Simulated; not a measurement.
# Bi2NaF12Li, r2SCAN: a self-consistent calculation at fixed positions

Program: an electronic-structure code (development build), plane waves with its own PAW datasets. The cell is a stack of two films. It was generated, and needn't be a real material.

## Input

Lengths are in Å, energies in eV and positions fractional. Keys for the starting density, mixing and convergence are left out.

```yaml
crystal:
  lattice:
    - [5.119603, 0.012948, 0.004397]
    - [-2.571015, -4.461005, -0.005553]
    - [0.008664, 0.007632, 10.478278]
  atoms:
    - { symbol: Bi, position: [0.509411, 0.769511, 0.073829] }
    - { symbol: Na, position: [0.212371, 0.108892, 0.305013] }
    - { symbol: F, position: [0.183378, 0.500118, 0.444291] }
    - { symbol: F, position: [0.874288, 0.712481, 0.442072] }
    - { symbol: F, position: [0.621782, 0.131677, 0.43856] }
    - { symbol: F, position: [0.214581, 0.726862, 0.182378] }
    - { symbol: F, position: [0.547079, 0.507632, 0.188116] }
    - { symbol: F, position: [0.787626, 0.07391, 0.1819] }
    - { symbol: Li, position: [0.54761, 0.620796, 0.768648] }
    - { symbol: Bi, position: [0.203883, 0.975259, 0.583915] }
    - { symbol: F, position: [0.947712, 0.021952, 0.679003] }
    - { symbol: F, position: [0.558051, 0.195856, 0.671576] }
    - { symbol: F, position: [0.189829, 0.63116, 0.68933] }
    - { symbol: F, position: [0.152004, 0.287162, 0.891033] }
    - { symbol: F, position: [0.590763, 0.036442, 0.927661] }
    - { symbol: F, position: [0.983623, 0.615013, 0.896192] }
kpoints:
  mp_grid: { grid: [4, 4, 2], shift: [0.5, 0.5, 0.5] }
magnetization:
  spin_polarized: false
scf:
  occupations: { method: fermi_dirac }
  lower_state_search: "off"
hamiltonian:
  pseudopotentials: { kind: paw }
  xc: r2scan
basis:
  ecutwfc: 500
```

## Result

- Free energy: -36223.5260 eV per cell, -2263.9704 eV per atom (its zero depends on the PAW datasets)
- Energy extrapolated to zero smearing: -36223.4273 eV per cell
- Valence electrons: 126
- k-points at the start of the run: 16
- Spin: not polarised

Electrons near each atom are the smooth valence density's integral over a sphere (radii in Å: Bi 1.40, Na 1.40, F 0.96, Li 1.40). The spheres may overlap, only waves up to 11 Å⁻¹ are summed, and the values aren't ionic charges.

| Atom | Electrons |
|---|---|
| Bi 1 | 13.67 |
| Na 2 | 8.28 |
| F 3 | 6.56 |
| F 4 | 6.62 |
| F 5 | 6.56 |
| F 6 | 6.84 |
| F 7 | 6.78 |
| F 8 | 6.80 |
| Li 9 | 2.49 |
| Bi 10 | 13.54 |
| F 11 | 6.87 |
| F 12 | 6.80 |
| F 13 | 6.71 |
| F 14 | 6.53 |
| F 15 | 6.67 |
| F 16 | 6.51 |

Long-wave Fourier components of the smooth valence density, as its integral over the cell times exp(-iG·r), in electrons:

| h k l | d, Å | Re | Im |
|---|---|---|---|
| 0 0 1 | 10.478 | -4.99 | -0.71 |
| 0 0 2 | 5.239 | 0.33 | -11.5 |
| 0 1 0 | 4.455 | 14.6 | 8.32 |
| 1 -1 0 | 4.449 | -9.15 | 3.24 |
| 1 0 0 | 4.429 | -1.32 | -13.9 |
| 0 1 -1 | 4.102 | -13.3 | 5.61 |
| 1 -1 1 | 4.098 | 3.48 | 16.7 |
| 0 1 1 | 4.097 | -2.86 | 10.5 |
| 1 -1 -1 | 4.092 | -9.28 | 28.4 |
| 1 0 1 | 4.081 | -9.42 | 19.5 |
| 1 0 -1 | 4.079 | -16.7 | -1.53 |
| 0 0 3 | 3.493 | -4.48 | 3.99 |
| 0 1 -2 | 3.396 | -12.0 | 16.9 |
| 1 -1 2 | 3.395 | -6.37 | 1.16 |

This state isn't known to be the ground state.
